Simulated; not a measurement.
# Se8Mo6Sr, r2SCAN: a self-consistent calculation at fixed positions

Program: an electronic-structure code (development build), plane waves with its own PAW datasets. The cell is a known structure type with other elements put in, at an estimated volume. It was generated, and needn't be a real material.

## Input

Lengths are in Å, energies in eV and positions fractional. Keys for the starting density, mixing and convergence are left out.

```yaml
crystal:
  lattice:
    - [6.8492991, 0.0, 0.0]
    - [0.1197769, 6.84825511, 0.0]
    - [0.1197769, 0.11769992, 6.84724315]
  atoms:
    - { symbol: Se, position: [0.379, 0.1308, 0.7357] }
    - { symbol: Se, position: [0.7357, 0.379, 0.1308] }
    - { symbol: Se, position: [0.1308, 0.7357, 0.379] }
    - { symbol: Se, position: [0.621, 0.8692, 0.2643] }
    - { symbol: Se, position: [0.2643, 0.621, 0.8692] }
    - { symbol: Se, position: [0.8692, 0.2643, 0.621] }
    - { symbol: Se, position: [0.241, 0.241, 0.241] }
    - { symbol: Se, position: [0.759, 0.759, 0.759] }
    - { symbol: Mo, position: [0.229, 0.4192, 0.5631] }
    - { symbol: Mo, position: [0.5631, 0.229, 0.4192] }
    - { symbol: Mo, position: [0.4192, 0.5631, 0.229] }
    - { symbol: Mo, position: [0.771, 0.5808, 0.4369] }
    - { symbol: Mo, position: [0.4369, 0.771, 0.5808] }
    - { symbol: Mo, position: [0.5808, 0.4369, 0.771] }
    - { symbol: Sr, position: [0.0, 0.0, 0.0] }
kpoints:
  mp_grid: { grid: [3, 3, 3], shift: [0.5, 0.5, 0.5] }
magnetization:
  spin_polarized: false
scf:
  occupations: { method: gaussian, width: 0.0852 }
  lower_state_search: "off"
hamiltonian:
  pseudopotentials: { kind: paw }
  xc: r2scan
basis:
  ecutwfc: 500
```

## Result

- Free energy: -77197.7016 eV per cell, -5146.5134 eV per atom (its zero depends on the PAW datasets)
- Energy extrapolated to zero smearing: -77197.6853 eV per cell
- Valence electrons: 222
- k-points at the start of the run: 6
- Spin: not polarised

Electrons near each atom are the smooth valence density's integral over a sphere (radii in Å: Se 1.40, Mo 1.40, Sr 1.40). The spheres may overlap, only waves up to 11 Å⁻¹ are summed, and the values aren't ionic charges.

| Atom | Electrons |
|---|---|
| Se 1 | 15.29 |
| Se 2 | 15.29 |
| Se 3 | 15.29 |
| Se 4 | 15.29 |
| Se 5 | 15.29 |
| Se 6 | 15.29 |
| Se 7 | 15.27 |
| Se 8 | 15.27 |
| Mo 9 | 12.82 |
| Mo 10 | 12.82 |
| Mo 11 | 12.82 |
| Mo 12 | 12.82 |
| Mo 13 | 12.82 |
| Mo 14 | 12.82 |
| Sr 15 | 8.00 |

Long-wave Fourier components of the smooth valence density, as its integral over the cell times exp(-iG·r), in electrons:

| h k l | d, Å | Re | Im |
|---|---|---|---|
| 0 1 0 | 6.847 | -35.1 | 0.00 |
| 1 0 0 | 6.847 | -35.1 | 0.00 |
| 0 0 1 | 6.847 | -35.1 | 0.00 |
| 0 1 1 | 4.884 | 5.79 | 0.00 |
| 1 0 1 | 4.884 | 5.79 | 0.00 |
| 1 1 0 | 4.884 | 5.79 | 0.00 |
| 1 0 -1 | 4.801 | 6.72 | 0.00 |
| 1 -1 0 | 4.801 | 6.72 | 0.00 |
| 0 1 -1 | 4.801 | 6.72 | 0.00 |
| 1 1 1 | 4.023 | 17.7 | 0.00 |
| 1 1 -1 | 3.931 | 14.3 | 0.00 |
| 1 -1 1 | 3.931 | 14.3 | 0.00 |
| 1 -1 -1 | 3.931 | 14.3 | 0.00 |
| 0 2 0 | 3.424 | -37.2 | 0.00 |

This state isn't known to be the ground state.
